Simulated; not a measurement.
# S4Sb4I4, a composed functional: a self-consistent calculation at fixed positions

Program: an electronic-structure code (development build), plane waves with its own PAW datasets. The cell is disordered. It was generated, and needn't be a real material.

## Input

Lengths are in Å, energies in eV and positions fractional. Keys for the starting density, mixing and convergence are left out.

```yaml
crystal:
  lattice:
    - [7.451705, -0.044664, -0.958179]
    - [-0.467147, 7.609412, 0.50392]
    - [-1.106883, -0.318792, 6.852833]
  atoms:
    - { symbol: S, position: [0.824824, 0.968585, 0.219464] }
    - { symbol: S, position: [0.825297, 0.903498, 0.816186] }
    - { symbol: S, position: [0.058128, 0.192877, 0.039376] }
    - { symbol: S, position: [0.041752, 0.69274, 0.427241] }
    - { symbol: Sb, position: [0.387161, 0.318446, 0.403874] }
    - { symbol: Sb, position: [0.342131, 0.843073, 0.198669] }
    - { symbol: Sb, position: [0.184505, 0.017304, 0.70049] }
    - { symbol: Sb, position: [0.847414, 0.28694, 0.494611] }
    - { symbol: I, position: [0.608339, 0.213865, 0.881214] }
    - { symbol: I, position: [0.449408, 0.687772, 0.671436] }
    - { symbol: I, position: [0.049166, 0.572253, 0.862354] }
    - { symbol: I, position: [0.661269, 0.581505, 0.142662] }
kpoints:
  mp_grid: { grid: [3, 3, 3], shift: [0.5, 0.5, 0.0] }
magnetization:
  spin_polarized: false
scf:
  occupations: { method: fermi_dirac }
  lower_state_search: "off"
hamiltonian:
  pseudopotentials: { kind: paw }
  xc: { exchange: rpbe, correlation: lyp }
basis:
  ecutwfc: 420
```

## Result

- Free energy: -59647.7385 eV per cell, -4970.6449 eV per atom (its zero depends on the PAW datasets)
- Energy extrapolated to zero smearing: -59647.5645 eV per cell
- Valence electrons: 152
- k-points at the start of the run: 14
- Spin: not polarised

Electrons near each atom are the smooth valence density's integral over a sphere (radii in Å: S 1.32, Sb 1.40, I 1.40). The spheres may overlap, only waves up to 11 Å⁻¹ are summed, and the values aren't ionic charges.

| Atom | Electrons |
|---|---|
| S 1 | 4.94 |
| S 2 | 4.97 |
| S 3 | 4.97 |
| S 4 | 4.99 |
| Sb 5 | 12.79 |
| Sb 6 | 12.72 |
| Sb 7 | 12.76 |
| Sb 8 | 12.77 |
| I 9 | 15.00 |
| I 10 | 15.00 |
| I 11 | 14.99 |
| I 12 | 15.01 |

Long-wave Fourier components of the smooth valence density, as its integral over the cell times exp(-iG·r), in electrons:

| h k l | d, Å | Re | Im |
|---|---|---|---|
| 0 1 0 | 7.619 | -8.11 | 1.99 |
| 1 0 0 | 7.188 | -9.67 | -1.89 |
| 0 0 1 | 6.664 | 2.70 | 11.5 |
| 1 0 -1 | 5.765 | -5.87 | 2.35 |
| 1 -1 0 | 5.420 | -10.8 | -9.21 |
| 1 1 0 | 5.055 | 18.7 | -13.3 |
| 0 1 1 | 5.036 | 1.71 | 14.5 |
| 0 1 -1 | 4.995 | -2.28 | 4.94 |
| 1 -1 -1 | 4.743 | -3.70 | 6.23 |
| 1 1 -1 | 4.464 | -0.81 | 2.44 |
| 1 0 1 | 4.317 | 6.76 | 19.7 |
| 1 -1 1 | 3.816 | -7.62 | -19.2 |
| 0 2 0 | 3.809 | -16.5 | -13.7 |
| 1 1 1 | 3.698 | -17.1 | 7.64 |

This state isn't known to be the ground state.
